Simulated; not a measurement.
# Co6SnGe5Li, a composed functional: a self-consistent calculation at fixed positions

Program: an electronic-structure code (development build), plane waves with its own PAW datasets. The cell is a crystal's, with a point defect. It was generated, and needn't be a real material.

## Input

Lengths are in Å, energies in eV and positions fractional. Keys for the starting density, mixing and convergence are left out.

```yaml
crystal:
  lattice:
    - [5.071509, -0.012908, 0.031587]
    - [-2.546933, 4.393295, 0.084458]
    - [0.048363, 0.177241, 7.94875]
  atoms:
    - { symbol: Co, position: [0.546681, 0.023283, 0.224741] }
    - { symbol: Co, position: [0.480704, 0.426047, 0.261805] }
    - { symbol: Co, position: [0.995577, 0.513468, 0.283219] }
    - { symbol: Co, position: [0.034388, 0.494672, 0.727509] }
    - { symbol: Co, position: [0.489433, 0.463221, 0.761048] }
    - { symbol: Co, position: [0.492973, 0.9754, 0.757866] }
    - { symbol: Sn, position: [0.981469, 0.944111, 0.328024] }
    - { symbol: Ge, position: [0.987232, 0.004232, 0.639236] }
    - { symbol: Ge, position: [0.359807, 0.633218, 0.495748] }
    - { symbol: Ge, position: [0.646947, 0.327377, 0.524918] }
    - { symbol: Li, position: [0.996362, 0.92907, 0.933529] }
    - { symbol: Ge, position: [0.322808, 0.69324, 0.973569] }
    - { symbol: Ge, position: [0.645556, 0.33309, 0.006877] }
kpoints:
  mp_grid: { grid: [4, 4, 3], shift: [0.5, 0.0, 0.5] }
magnetization:
  spin_polarized: false
scf:
  occupations: { method: fermi_dirac }
  lower_state_search: "off"
hamiltonian:
  pseudopotentials: { kind: paw }
  xc: { exchange: slater, correlation: pbe }
basis:
  ecutwfc: 420
```

## Result

- Free energy: -57128.0927 eV per cell, -4394.4687 eV per atom (its zero depends on the PAW datasets)
- Energy extrapolated to zero smearing: -57127.9268 eV per cell
- Valence electrons: 189
- k-points at the start of the run: 24
- Spin: not polarised

Electrons near each atom are the smooth valence density's integral over a sphere (radii in Å: Co 1.39, Sn 1.40, Ge 1.40, Li 1.40). The spheres may overlap, only waves up to 11 Å⁻¹ are summed, and the values aren't ionic charges.

| Atom | Electrons |
|---|---|
| Co 1 | 17.09 |
| Co 2 | 17.13 |
| Co 3 | 17.09 |
| Co 4 | 17.07 |
| Co 5 | 17.16 |
| Co 6 | 17.30 |
| Sn 7 | 12.67 |
| Ge 8 | 13.10 |
| Ge 9 | 13.29 |
| Ge 10 | 13.39 |
| Li 11 | 2.91 |
| Ge 12 | 13.35 |
| Ge 13 | 13.29 |

Long-wave Fourier components of the smooth valence density, as its integral over the cell times exp(-iG·r), in electrons:

| h k l | d, Å | Re | Im |
|---|---|---|---|
| 0 0 1 | 7.942 | -14.3 | 3.58 |
| 1 -1 0 | 4.400 | -24.6 | -5.11 |
| 0 1 0 | 4.383 | -26.9 | -5.56 |
| 1 0 0 | 4.379 | -30.9 | -0.60 |
| 0 0 2 | 3.971 | -45.4 | 1.75 |
| 0 1 1 | 3.913 | -1.87 | 0.20 |
| 1 0 1 | 3.890 | -7.30 | -2.96 |
| 1 -1 -1 | 3.868 | -3.76 | -2.85 |
| 1 -1 1 | 3.830 | -22.5 | -3.69 |
| 1 0 -1 | 3.782 | -23.1 | 0.47 |
| 0 1 -1 | 3.766 | 4.61 | 2.40 |
| 0 1 2 | 3.011 | -10.9 | -3.19 |
| 1 0 2 | 2.992 | 5.86 | 0.26 |
| 1 -1 -2 | 2.966 | 3.49 | -1.43 |

This state isn't known to be the ground state.
